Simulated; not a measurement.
# Sn2Al, PBE: a self-consistent calculation at fixed positions

Program: an electronic-structure code (development build), plane waves with its own PAW datasets. The cell is a known structure type with other elements put in, then strained and with its atoms displaced. It was generated, and needn't be a real material.

## Input

Lengths are in Å, energies in eV and positions fractional. Keys for the starting density, mixing and convergence are left out.

```yaml
crystal:
  lattice:
    - [4.560951, 0.019031, 0.042981]
    - [-2.263994, 3.982042, 0.104339]
    - [0.035536, 0.120127, 3.769703]
  atoms:
    - { symbol: Sn, position: [0.332318, 0.664165, 0.510193] }
    - { symbol: Sn, position: [0.667139, 0.33406, 0.485109] }
    - { symbol: Al, position: [0.002794, 0.001455, 0.006068] }
kpoints:
  mp_grid: { grid: [5, 5, 5], shift: [0.0, 0.5, 0.5] }
magnetization:
  spin_polarized: false
scf:
  occupations: { method: fermi_dirac }
  lower_state_search: "off"
hamiltonian:
  pseudopotentials: { kind: paw }
  xc: pbe
basis:
  ecutwfc: 420
```

## Result

- Free energy: -12584.0345 eV per cell, -4194.6782 eV per atom (its zero depends on the PAW datasets)
- Energy extrapolated to zero smearing: -12584.0083 eV per cell
- Valence electrons: 31
- k-points at the start of the run: 63
- Spin: not polarised

Electrons near each atom are the smooth valence density's integral over a sphere (radii in Å: Sn 1.40, Al 1.40). The spheres may overlap, only waves up to 11 Å⁻¹ are summed, and the values aren't ionic charges.

| Atom | Electrons |
|---|---|
| Sn 1 | 12.45 |
| Sn 2 | 12.45 |
| Al 3 | 1.80 |

Long-wave Fourier components of the smooth valence density, as its integral over the cell times exp(-iG·r), in electrons:

| h k l | d, Å | Re | Im |
|---|---|---|---|
| 0 1 0 | 3.985 | -9.04 | -0.07 |
| 1 0 0 | 3.971 | -8.78 | -0.04 |
| 1 -1 0 | 3.946 | -8.75 | 0.03 |
| 0 0 1 | 3.764 | -18.2 | -0.32 |
| 0 1 1 | 2.827 | 7.11 | 0.12 |
| 1 0 1 | 2.799 | 8.91 | 0.12 |
| 1 -1 -1 | 2.744 | 8.69 | -0.15 |
| 1 -1 1 | 2.703 | 6.51 | 0.06 |
| 1 0 -1 | 2.669 | 6.41 | -0.08 |
| 0 1 -1 | 2.654 | 8.53 | -0.07 |
| 1 1 0 | 2.303 | 12.4 | 0.09 |
| 1 -2 0 | 2.288 | 12.3 | -0.12 |
| 2 -1 0 | 2.280 | 12.2 | -0.03 |
| 1 1 1 | 2.023 | -10.6 | -0.23 |

This state isn't known to be the ground state.
